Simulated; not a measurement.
# Dy2Ge6, PBE: a self-consistent calculation at fixed positions

Program: an electronic-structure code (development build), plane waves with its own PAW datasets. The cell matches entry 1540915 of the Crystallography Open Database, at 1.001 times its volume per atom.

## Input

Lengths are in Å, energies in eV and positions fractional. Keys for the starting density, mixing and convergence are left out.

```yaml
crystal:
  lattice:
    - [4.04369, 0.0, 0.0]
    - [2.021845, -10.364331, 0.0]
    - [0.0, 0.0, -3.920638]
  atoms:
    - { symbol: Dy, position: [0.4161, 0.1678, 0.75] }
    - { symbol: Dy, position: [0.5839, 0.8322, 0.25] }
    - { symbol: Ge, position: [0.0375, 0.925, 0.75] }
    - { symbol: Ge, position: [0.9625, 0.075, 0.25] }
    - { symbol: Ge, position: [0.8044, 0.3912, 0.75] }
    - { symbol: Ge, position: [0.1956, 0.6088, 0.25] }
    - { symbol: Ge, position: [0.697, 0.606, 0.75] }
    - { symbol: Ge, position: [0.303, 0.394, 0.25] }
kpoints:
  mp_grid: { grid: [5, 2, 5], shift: [0.0, 0.0, 0.5] }
magnetization:
  spin_polarized: false
scf:
  occupations: { method: fermi_dirac }
  lower_state_search: "off"
hamiltonian:
  pseudopotentials: { kind: paw }
  xc: pbe
basis:
  ecutwfc: 420
```

## Result

- Free energy: -46976.1493 eV per cell, -5872.0187 eV per atom (its zero depends on the PAW datasets)
- Energy extrapolated to zero smearing: -46975.3870 eV per cell
- Valence electrons: 124
- k-points at the start of the run: 18
- Spin: not polarised

Electrons near each atom are the smooth valence density's integral over a sphere (radii in Å: Dy 1.40, Ge 1.40). The spheres may overlap, only waves up to 11 Å⁻¹ are summed, and the values aren't ionic charges.

| Atom | Electrons |
|---|---|
| Dy 1 | 17.91 |
| Dy 2 | 17.91 |
| Ge 3 | 13.06 |
| Ge 4 | 13.06 |
| Ge 5 | 13.02 |
| Ge 6 | 13.02 |
| Ge 7 | 12.99 |
| Ge 8 | 12.99 |

Long-wave Fourier components of the smooth valence density, as its integral over the cell times exp(-iG·r), in electrons:

| h k l | d, Å | Re | Im |
|---|---|---|---|
| 0 1 0 | 10.364 | 0.77 | 0.00 |
| 0 2 0 | 5.182 | 7.70 | 0.00 |
| 1 0 0 | 3.969 | -4.12 | 0.00 |
| 1 1 0 | 3.969 | -4.12 | 0.00 |
| 0 1 1 | 3.667 | 15.4 | 0.00 |
| 0 1 -1 | 3.667 | -15.4 | 0.00 |
| 1 2 0 | 3.490 | 15.9 | 0.00 |
| 1 -1 0 | 3.490 | 15.9 | 0.00 |
| 0 3 0 | 3.455 | -6.16 | 0.00 |
| 0 2 1 | 3.127 | 6.03 | 0.00 |
| 0 2 -1 | 3.127 | -6.03 | 0.00 |
| 1 3 0 | 2.895 | 28.6 | 0.00 |
| 1 -2 0 | 2.895 | 28.6 | 0.00 |
| 1 0 1 | 2.789 | -18.6 | 0.00 |

This state isn't known to be the ground state.
